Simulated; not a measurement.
# CoPt2Mo, ωPBEh: a self-consistent calculation at fixed positions

Program: an electronic-structure code (development build), plane waves with its own PAW datasets. The cell is a known structure type with other elements put in, then strained and with its atoms displaced. It was generated, and needn't be a real material.

## Input

Lengths are in Å, energies in eV and positions fractional. Keys for the starting density, mixing and convergence are left out.

```yaml
crystal:
  lattice:
    - [3.788468, -0.045827, -0.012532]
    - [-0.045827, 3.780667, 0.013962]
    - [-0.012293, 0.013696, 3.706255]
  atoms:
    - { symbol: Co, position: [0.522028, 0.462504, 0.994106], spin: 3.0 }
    - { symbol: Pt, position: [0.98104, 0.528393, 0.506372] }
    - { symbol: Pt, position: [0.52382, 0.963335, 0.548953] }
    - { symbol: Mo, position: [0.041954, 0.943219, 0.071574], spin: 2.0 }
kpoints:
  mp_grid: { grid: [5, 5, 5], shift: [0, 0, 0] }
magnetization:
  spin_polarized: true
scf:
  occupations: { method: methfessel_paxton, width: 0.0652 }
hamiltonian:
  pseudopotentials: { kind: paw }
  xc: wpbeh
basis:
  ecutwfc: 420
```

## Result

- Free energy: -35107.2994 eV per cell, -8776.8248 eV per atom (its zero depends on the PAW datasets)
- Energy extrapolated to zero smearing: -35107.2996 eV per cell
- Valence electrons: 67
- k-points at the start of the run: 63
- Spin: collinear
- Total spin moment of the cell: about 2.6 μB

Electrons near each atom are the smooth valence density's integral over a sphere (radii in Å: Co 1.39, Pt 1.40, Mo 1.40). The spheres may overlap, only waves up to 11 Å⁻¹ are summed, and the values aren't ionic charges. The spin moments are the program's own, from other spheres that don't overlap.

| Atom | Electrons | Spin moment, μB |
|---|---|---|
| Co 1 | 17.02 | 2.15 |
| Pt 2 | 17.71 | 0.06 |
| Pt 3 | 17.59 | 0.12 |
| Mo 4 | 13.20 | 0.28 |

Long-wave Fourier components of the smooth valence density, as its integral over the cell times exp(-iG·r), in electrons:

| h k l | d, Å | Re | Im |
|---|---|---|---|
| 1 0 0 | 3.788 | -4.63 | 2.94 |
| 0 1 0 | 3.780 | -4.82 | 5.32 |
| 0 0 1 | 3.706 | -2.81 | 0.84 |
| 1 -1 0 | 2.708 | -1.84 | -7.60 |
| 1 0 -1 | 2.658 | -5.00 | 3.33 |
| 0 1 1 | 2.656 | -4.89 | -5.12 |
| 1 1 0 | 2.644 | -0.73 | 1.60 |
| 1 0 1 | 2.640 | -7.58 | -8.13 |
| 0 1 -1 | 2.637 | -5.65 | -3.71 |
| 1 -1 -1 | 2.197 | 28.7 | -3.06 |
| 1 -1 1 | 2.176 | 24.7 | -10.5 |
| 1 1 1 | 2.153 | 28.7 | -2.69 |
| 1 1 -1 | 2.152 | 28.1 | 5.69 |
| 2 0 0 | 1.894 | 23.2 | -4.80 |

This state isn't known to be the ground state.
